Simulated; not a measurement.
# ZnF2, r2SCAN: a self-consistent calculation at fixed positions

Program: an electronic-structure code (development build), plane waves with its own PAW datasets. The system is an isolated atom, molecule or cluster in a periodic box.

## Input

Lengths are in Å, energies in eV and positions fractional. Keys for the starting density, mixing and convergence are left out.

```yaml
crystal:
  lattice:
    - [11.833395, 0.0, 0.0]
    - [0.0, 11.042821, 0.0]
    - [0.0, 0.0, 9.023318]
  atoms:
    - { symbol: Zn, position: [0.492305924, 0.502289881, 0.492422085] }
    - { symbol: F, position: [0.626737366, 0.600014895, 0.510494455] }
    - { symbol: F, position: [0.373262634, 0.399985105, 0.489505545] }
kpoints:
  mp_grid: { grid: [1, 1, 1], shift: [0.0, 0.0, 0.0] }
magnetization:
  spin_polarized: false
scf:
  occupations: { method: fermi_dirac }
  lower_state_search: "off"
hamiltonian:
  pseudopotentials: { kind: paw }
  xc: r2scan
basis:
  ecutwfc: 500
```

## Result

- Free energy: -4944.0276 eV per cell, -1648.0092 eV per atom (its zero depends on the PAW datasets)
- Energy extrapolated to zero smearing: -4944.0276 eV per cell
- Valence electrons: 26
- k-points at the start of the run: 1
- Spin: not polarised

Electrons near each atom are the smooth valence density's integral over a sphere (radii in Å: Zn 1.40, F 0.96). The spheres may overlap, only waves up to 11 Å⁻¹ are summed, and the values aren't ionic charges.

| Atom | Electrons |
|---|---|
| Zn 1 | 11.31 |
| F 2 | 6.63 |
| F 3 | 6.67 |

Long-wave Fourier components of the smooth valence density, as its integral over the cell times exp(-iG·r), in electrons:

| h k l | d, Å | Re | Im |
|---|---|---|---|
| 1 0 0 | 11.833 | -21.1 | -0.51 |
| 0 1 0 | 11.043 | -22.6 | 0.17 |
| 0 0 1 | 9.023 | -25.0 | -0.51 |
| 1 1 0 | 8.073 | 12.7 | 0.34 |
| 1 -1 0 | 8.073 | 24.6 | 0.66 |
| 1 0 1 | 7.175 | 19.6 | 0.98 |
| 1 0 -1 | 7.175 | 21.0 | 0.00 |
| 0 1 1 | 6.987 | 21.2 | 0.34 |
| 0 1 -1 | 6.987 | 22.3 | -0.65 |
| 1 1 1 | 6.017 | -11.3 | -0.81 |
| 1 1 -1 | 6.017 | -13.1 | 0.15 |
| 1 -1 1 | 6.017 | -23.6 | -1.12 |
| 1 -1 -1 | 6.017 | -23.9 | -0.15 |
| 2 0 0 | 5.917 | 9.86 | 0.96 |

This state isn't known to be the ground state.
